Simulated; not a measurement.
# CH4, PBE: a self-consistent calculation at fixed positions

Program: an electronic-structure code (development build), plane waves with its own PAW datasets. The system is an isolated atom, molecule or cluster in a periodic box.

## Input

Lengths are in Å, energies in eV and positions fractional. Keys for the starting density, mixing and convergence are left out.

```yaml
crystal:
  lattice:
    - [10.930846, 0.0, 0.0]
    - [0.0, 10.929896, 0.0]
    - [0.0, 0.0, 10.961375]
  atoms:
    - { symbol: C, position: [0.480162699, 0.48272326, 0.501902467], spin: 1.0 }
    - { symbol: H, position: [0.450761761, 0.579522881, 0.520273603] }
    - { symbol: H, position: [0.463045631, 0.420477119, 0.577037329] }
    - { symbol: H, position: [0.573420527, 0.484192708, 0.473745257] }
    - { symbol: H, position: [0.426579473, 0.447939009, 0.422962671] }
kpoints:
  mp_grid: { grid: [1, 1, 1], shift: [0.0, 0.0, 0.0] }
magnetization:
  spin_polarized: true
scf:
  occupations: { method: fermi_dirac }
hamiltonian:
  pseudopotentials: { kind: paw }
  xc: pbe
basis:
  ecutwfc: 420
total_charge: -1
```

## Result

- Free energy: -317.1211 eV per cell, -63.4242 eV per atom (its zero depends on the PAW datasets)
- Energy extrapolated to zero smearing: -317.0518 eV per cell
- Valence electrons: 9
- k-points at the start of the run: 1
- Spin: collinear, with every site's spin moment under 0.01 μB

Electrons near each atom are the smooth valence density's integral over a sphere (radii in Å: C 1.06, H 0.66). The spheres may overlap, only waves up to 11 Å⁻¹ are summed, and the values aren't ionic charges.

| Atom | Electrons |
|---|---|
| C 1 | 4.58 |
| H 2 | 0.83 |
| H 3 | 0.88 |
| H 4 | 0.90 |
| H 5 | 0.85 |

Long-wave Fourier components of the smooth valence density, as its integral over the cell times exp(-iG·r), in electrons:

| h k l | d, Å | Re | Im |
|---|---|---|---|
| 0 0 1 | 10.961 | -7.48 | 0.01 |
| 1 0 0 | 10.931 | -7.42 | -1.00 |
| 0 1 0 | 10.930 | -7.40 | -0.83 |
| 1 0 1 | 7.740 | 6.94 | 0.84 |
| 1 0 -1 | 7.740 | 6.92 | 0.95 |
| 0 1 1 | 7.740 | 6.92 | 0.74 |
| 0 1 -1 | 7.740 | 6.93 | 0.68 |
| 1 1 0 | 7.729 | 6.75 | 1.64 |
| 1 -1 0 | 7.729 | 6.96 | 0.12 |
| 1 1 1 | 6.317 | -6.36 | -1.41 |
| 1 1 -1 | 6.317 | -6.33 | -1.48 |
| 1 -1 1 | 6.317 | -6.50 | -0.14 |
| 1 -1 -1 | 6.317 | -6.51 | -0.12 |
| 0 0 2 | 5.481 | 6.10 | -0.02 |

This state isn't known to be the ground state.
